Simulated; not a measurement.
# CaSe6, PBEsol: a self-consistent calculation at fixed positions

Program: an electronic-structure code (development build), plane waves with its own PAW datasets. The cell is a crystal's, with a point defect. It was generated, and needn't be a real material.

## Input

Lengths are in Å, energies in eV and positions fractional. Keys for the starting density, mixing and convergence are left out.

```yaml
crystal:
  lattice:
    - [6.103701, 0.011481, -0.016841]
    - [1.513027, 5.871416, 0.044541]
    - [1.024312, 1.927477, 5.702418]
  atoms:
    - { symbol: Ca, position: [0.331119, 0.392206, 0.269298] }
    - { symbol: Se, position: [0.995182, 0.244466, 0.007158] }
    - { symbol: Se, position: [0.996341, 0.804615, 0.982965] }
    - { symbol: Se, position: [0.168758, 0.773765, 0.593655] }
    - { symbol: Se, position: [0.861859, 0.206428, 0.400891] }
    - { symbol: Se, position: [0.485273, 0.182866, 0.856784] }
    - { symbol: Se, position: [0.604002, 0.743194, 0.111743] }
kpoints:
  mp_grid: { grid: [3, 3, 3], shift: [0.5, 0.5, 0.0] }
magnetization:
  spin_polarized: false
scf:
  occupations: { method: cold, width: 0.245 }
  lower_state_search: "off"
hamiltonian:
  pseudopotentials: { kind: paw }
  xc: pbesol
total_charge: 1
basis:
  ecutwfc: 420
```

## Result

- Free energy: -34346.4421 eV per cell, -4906.6346 eV per atom (its zero depends on the PAW datasets)
- Energy extrapolated to zero smearing: -34346.4319 eV per cell
- Valence electrons: 105
- k-points at the start of the run: 14
- Spin: not polarised

Electrons near each atom are the smooth valence density's integral over a sphere (radii in Å: Ca 1.40, Se 1.40). The spheres may overlap, only waves up to 11 Å⁻¹ are summed, and the values aren't ionic charges.

| Atom | Electrons |
|---|---|
| Ca 1 | 8.29 |
| Se 2 | 14.73 |
| Se 3 | 14.80 |
| Se 4 | 14.70 |
| Se 5 | 14.79 |
| Se 6 | 14.68 |
| Se 7 | 14.83 |

Long-wave Fourier components of the smooth valence density, as its integral over the cell times exp(-iG·r), in electrons:

| h k l | d, Å | Re | Im |
|---|---|---|---|
| 1 0 0 | 5.887 | 15.0 | -0.50 |
| 0 0 1 | 5.689 | 23.4 | -5.45 |
| 0 1 0 | 5.545 | 9.97 | -4.10 |
| 0 1 1 | 4.842 | 0.67 | 11.6 |
| 1 1 0 | 4.537 | 14.0 | 6.27 |
| 1 1 1 | 4.317 | -40.5 | -0.80 |
| 1 0 1 | 4.276 | 10.0 | 7.29 |
| 1 0 -1 | 3.928 | -13.4 | 8.40 |
| 1 -1 0 | 3.672 | -2.18 | 3.63 |
| 0 1 -1 | 3.446 | 6.01 | -7.01 |
| 1 -1 -1 | 3.345 | -8.10 | 12.7 |
| 1 1 -1 | 3.081 | -6.32 | -2.57 |
| 0 1 2 | 2.954 | 45.8 | 12.9 |
| 2 0 0 | 2.943 | 24.4 | -1.23 |

This state isn't known to be the ground state.
